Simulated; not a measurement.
# CoCa11O12, PBE: a self-consistent calculation at fixed positions

Program: an electronic-structure code (development build), plane waves with its own PAW datasets. The cell is a crystal's, with a point defect. It was generated, and needn't be a real material.

## Input

Lengths are in Å, energies in eV and positions fractional. Keys for the starting density, mixing and convergence are left out.

```yaml
crystal:
  lattice:
    - [0.0, 4.81977447, 4.81977447]
    - [4.81977447, 0.0, 4.81977447]
    - [7.2296617, 7.2296617, 0.0]
  atoms:
    - { symbol: Co, position: [0.0, 0.0, 0.0], spin: 3.0 }
    - { symbol: Ca, position: [0.0, 0.0, 0.333333333] }
    - { symbol: Ca, position: [0.0, 0.0, 0.666666667] }
    - { symbol: Ca, position: [0.0, 0.5, 0.0] }
    - { symbol: Ca, position: [0.0, 0.5, 0.333333333] }
    - { symbol: Ca, position: [0.0, 0.5, 0.666666667] }
    - { symbol: Ca, position: [0.5, 0.0, 0.0] }
    - { symbol: Ca, position: [0.5, 0.0, 0.333333333] }
    - { symbol: Ca, position: [0.5, 0.0, 0.666666667] }
    - { symbol: Ca, position: [0.5, 0.5, 0.0] }
    - { symbol: Ca, position: [0.5, 0.5, 0.333333333] }
    - { symbol: Ca, position: [0.5, 0.5, 0.666666667] }
    - { symbol: O, position: [0.25, 0.25, 0.166666667] }
    - { symbol: O, position: [0.25, 0.25, 0.5] }
    - { symbol: O, position: [0.25, 0.25, 0.833333333] }
    - { symbol: O, position: [0.25, 0.75, 0.166666667] }
    - { symbol: O, position: [0.25, 0.75, 0.5] }
    - { symbol: O, position: [0.25, 0.75, 0.833333333] }
    - { symbol: O, position: [0.75, 0.25, 0.166666667] }
    - { symbol: O, position: [0.75, 0.25, 0.5] }
    - { symbol: O, position: [0.75, 0.25, 0.833333333] }
    - { symbol: O, position: [0.75, 0.75, 0.166666667] }
    - { symbol: O, position: [0.75, 0.75, 0.5] }
    - { symbol: O, position: [0.75, 0.75, 0.833333333] }
kpoints:
  mp_grid: { grid: [3, 3, 2], shift: [0.0, 0.0, 0.5] }
magnetization:
  spin_polarized: true
scf:
  occupations: { method: fermi_dirac }
hamiltonian:
  pseudopotentials: { kind: paw }
  xc: pbe
basis:
  ecutwfc: 420
```

## Result

- Free energy: -31956.4376 eV per cell, -1331.5182 eV per atom (its zero depends on the PAW datasets)
- Energy extrapolated to zero smearing: -31956.4145 eV per cell
- Valence electrons: 199
- k-points at the start of the run: 6
- Spin: collinear
- Total spin moment of the cell: about 3.0 μB

Electrons near each atom are the smooth valence density's integral over a sphere (radii in Å: Co 1.39, Ca 1.40, O 0.95). The spheres may overlap, only waves up to 11 Å⁻¹ are summed, and the values aren't ionic charges. The spin moments are the program's own, from other spheres that don't overlap.

| Atom | Electrons | Spin moment, μB |
|---|---|---|
| Co 1 | 15.77 | 2.54 |
| Ca 2 | 8.64 | 0.00 |
| Ca 3 | 8.64 | 0.00 |
| Ca 4 | 8.63 | 0.00 |
| Ca 5 | 8.64 | 0.00 |
| Ca 6 | 8.64 | 0.00 |
| Ca 7 | 8.63 | 0.00 |
| Ca 8 | 8.64 | 0.00 |
| Ca 9 | 8.64 | 0.00 |
| Ca 10 | 8.62 | 0.00 |
| Ca 11 | 8.65 | 0.01 |
| Ca 12 | 8.65 | 0.01 |
| O 13 | 5.66 | 0.00 |
| O 14 | 5.66 | 0.00 |
| O 15 | 5.62 | 0.06 |
| O 16 | 5.62 | 0.06 |
| O 17 | 5.66 | 0.00 |
| O 18 | 5.62 | 0.06 |
| O 19 | 5.62 | 0.06 |
| O 20 | 5.66 | 0.00 |
| O 21 | 5.62 | 0.06 |
| O 22 | 5.62 | 0.06 |
| O 23 | 5.66 | 0.00 |
| O 24 | 5.66 | 0.00 |

Long-wave Fourier components of the smooth valence density, as its integral over the cell times exp(-iG·r), in electrons:

| h k l | d, Å | Re | Im |
|---|---|---|---|
| 0 0 1 | 8.348 | 7.10 | 0.00 |
| 1 1 1 | 5.903 | 7.13 | 0.00 |
| 1 0 0 | 5.565 | 7.15 | 0.00 |
| 0 1 0 | 5.565 | 7.15 | 0.00 |
| 0 1 1 | 5.565 | 7.08 | 0.00 |
| 1 0 1 | 5.565 | 7.08 | 0.00 |
| 1 1 0 | 4.820 | 7.03 | 0.00 |
| 1 1 2 | 4.820 | 7.14 | 0.00 |
| 0 0 2 | 4.174 | 7.13 | 0.00 |
| 0 1 -1 | 4.049 | 7.08 | 0.00 |
| 1 0 -1 | 4.049 | 7.08 | 0.00 |
| 0 1 2 | 4.049 | 6.97 | 0.00 |
| 1 0 2 | 4.049 | 6.97 | 0.00 |
| 1 -1 0 | 3.408 | 6.90 | 0.00 |

This state isn't known to be the ground state.
